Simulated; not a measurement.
# CrO3Sr, PBE: a self-consistent calculation at fixed positions

Program: an electronic-structure code (development build), plane waves with its own PAW datasets. The cell is a known structure type with other elements put in, at an estimated volume. It was generated, and needn't be a real material.

## Input

Lengths are in Å, energies in eV and positions fractional. Keys for the starting density, mixing and convergence are left out.

```yaml
crystal:
  lattice:
    - [3.88901193, 0.0, 0.0]
    - [0.0, 3.88901193, 0.0]
    - [0.0, 0.0, 3.88901193]
  atoms:
    - { symbol: Cr, position: [0.0, 0.0, 0.0], spin: 3.0 }
    - { symbol: O, position: [0.5, 0.0, 0.0] }
    - { symbol: O, position: [0.0, 0.5, 0.0] }
    - { symbol: O, position: [0.0, 0.0, 0.5] }
    - { symbol: Sr, position: [0.5, 0.5, 0.5] }
kpoints:
  mp_grid: { grid: [5, 5, 5], shift: [0.0, 0.0, 0.0] }
magnetization:
  spin_polarized: true
scf:
  occupations: { method: fermi_dirac, width: 0.0241 }
hamiltonian:
  pseudopotentials: { kind: paw }
  xc: pbe
basis:
  ecutwfc: 420
```

## Result

- Free energy: -8628.6418 eV per cell, -1725.7284 eV per atom (its zero depends on the PAW datasets)
- Energy extrapolated to zero smearing: -8628.6334 eV per cell
- Valence electrons: 42
- k-points at the start of the run: 10
- Spin: collinear
- Total spin moment of the cell: about 2.0 μB

Electrons near each atom are the smooth valence density's integral over a sphere (radii in Å: Cr 1.40, O 0.95, Sr 1.40). The spheres may overlap, only waves up to 11 Å⁻¹ are summed, and the values aren't ionic charges. The spin moments are the program's own, from other spheres that don't overlap.

| Atom | Electrons | Spin moment, μB |
|---|---|---|
| Cr 1 | 14.34 | 1.61 |
| O 2 | 5.69 | 0.02 |
| O 3 | 5.69 | 0.02 |
| O 4 | 5.69 | 0.02 |
| Sr 5 | 8.06 | 0.00 |

Long-wave Fourier components of the smooth valence density, as its integral over the cell times exp(-iG·r), in electrons:

| h k l | d, Å | Re | Im |
|---|---|---|---|
| 0 0 1 | 3.889 | 9.67 | 0.00 |
| 0 1 0 | 3.889 | 9.67 | 0.00 |
| 1 0 0 | 3.889 | 9.67 | 0.00 |
| 0 1 1 | 2.750 | 8.57 | 0.00 |
| 0 1 -1 | 2.750 | 8.57 | 0.00 |
| 1 0 1 | 2.750 | 8.57 | 0.00 |
| 1 0 -1 | 2.750 | 8.57 | 0.00 |
| 1 1 0 | 2.750 | 8.57 | 0.00 |
| 1 -1 0 | 2.750 | 8.57 | 0.00 |
| 1 1 1 | 2.245 | -6.13 | 0.00 |
| 1 1 -1 | 2.245 | -6.13 | 0.00 |
| 1 -1 1 | 2.245 | -6.13 | 0.00 |
| 1 -1 -1 | 2.245 | -6.13 | 0.00 |
| 0 0 2 | 1.944 | 17.1 | 0.00 |

This state isn't known to be the ground state.
